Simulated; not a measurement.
# CeSi2Bi2C, r2SCAN: a self-consistent calculation at fixed positions

Program: an electronic-structure code (development build), plane waves with its own PAW datasets. The cell is a known structure type with other elements put in, at an estimated volume. It was generated, and needn't be a real material.

## Input

Lengths are in Å, energies in eV and positions fractional. Keys for the starting density, mixing and convergence are left out.

```yaml
crystal:
  lattice:
    - [4.573171, 0.0, 0.0]
    - [0.0, 4.573171, 0.0]
    - [0.0, 0.0, 6.023506]
  atoms:
    - { symbol: Ce, position: [0.0, 0.0, 0.0] }
    - { symbol: Si, position: [0.5, 0.5, 0.224] }
    - { symbol: Si, position: [0.5, 0.5, 0.776] }
    - { symbol: Bi, position: [0.0, 0.5, 0.5] }
    - { symbol: Bi, position: [0.5, 0.0, 0.5] }
    - { symbol: C, position: [0.0, 0.0, 0.5] }
kpoints:
  mp_grid: { grid: [4, 4, 3], shift: [0.5, 0.5, 0.0] }
magnetization:
  spin_polarized: false
scf:
  occupations: { method: fermi_dirac }
  lower_state_search: standard
hamiltonian:
  pseudopotentials: { kind: paw }
  xc: r2scan
basis:
  ecutwfc: 500
```

## Result

- Free energy: -32936.2401 eV per cell, -5489.3734 eV per atom (its zero depends on the PAW datasets)
- Energy extrapolated to zero smearing: -32936.0806 eV per cell
- Valence electrons: 54
- k-points at the start of the run: 6
- Spin: not polarised

Electrons near each atom are the smooth valence density's integral over a sphere (radii in Å: Ce 1.40, Si 1.40, Bi 1.40, C 1.06). The spheres may overlap, only waves up to 11 Å⁻¹ are summed, and the values aren't ionic charges.

| Atom | Electrons |
|---|---|
| Ce 1 | 9.19 |
| Si 2 | 3.26 |
| Si 3 | 3.26 |
| Bi 4 | 13.07 |
| Bi 5 | 13.07 |
| C 6 | 3.79 |

Long-wave Fourier components of the smooth valence density, as its integral over the cell times exp(-iG·r), in electrons:

| h k l | d, Å | Re | Im |
|---|---|---|---|
| 0 0 1 | 6.024 | -18.5 | 0.00 |
| 0 1 0 | 4.573 | 6.12 | 0.00 |
| 1 0 0 | 4.573 | 6.12 | 0.00 |
| 0 1 1 | 3.642 | 2.51 | 0.00 |
| 0 1 -1 | 3.642 | 2.51 | 0.00 |
| 1 0 1 | 3.642 | 2.51 | 0.00 |
| 1 0 -1 | 3.642 | 2.51 | 0.00 |
| 1 1 0 | 3.234 | -6.68 | 0.00 |
| 1 -1 0 | 3.234 | -6.68 | 0.00 |
| 0 0 2 | 3.012 | 20.6 | 0.00 |
| 1 1 1 | 2.849 | 17.0 | 0.00 |
| 1 1 -1 | 2.849 | 17.0 | 0.00 |
| 1 -1 1 | 2.849 | 17.0 | 0.00 |
| 1 -1 -1 | 2.849 | 17.0 | 0.00 |

This state isn't known to be the ground state.
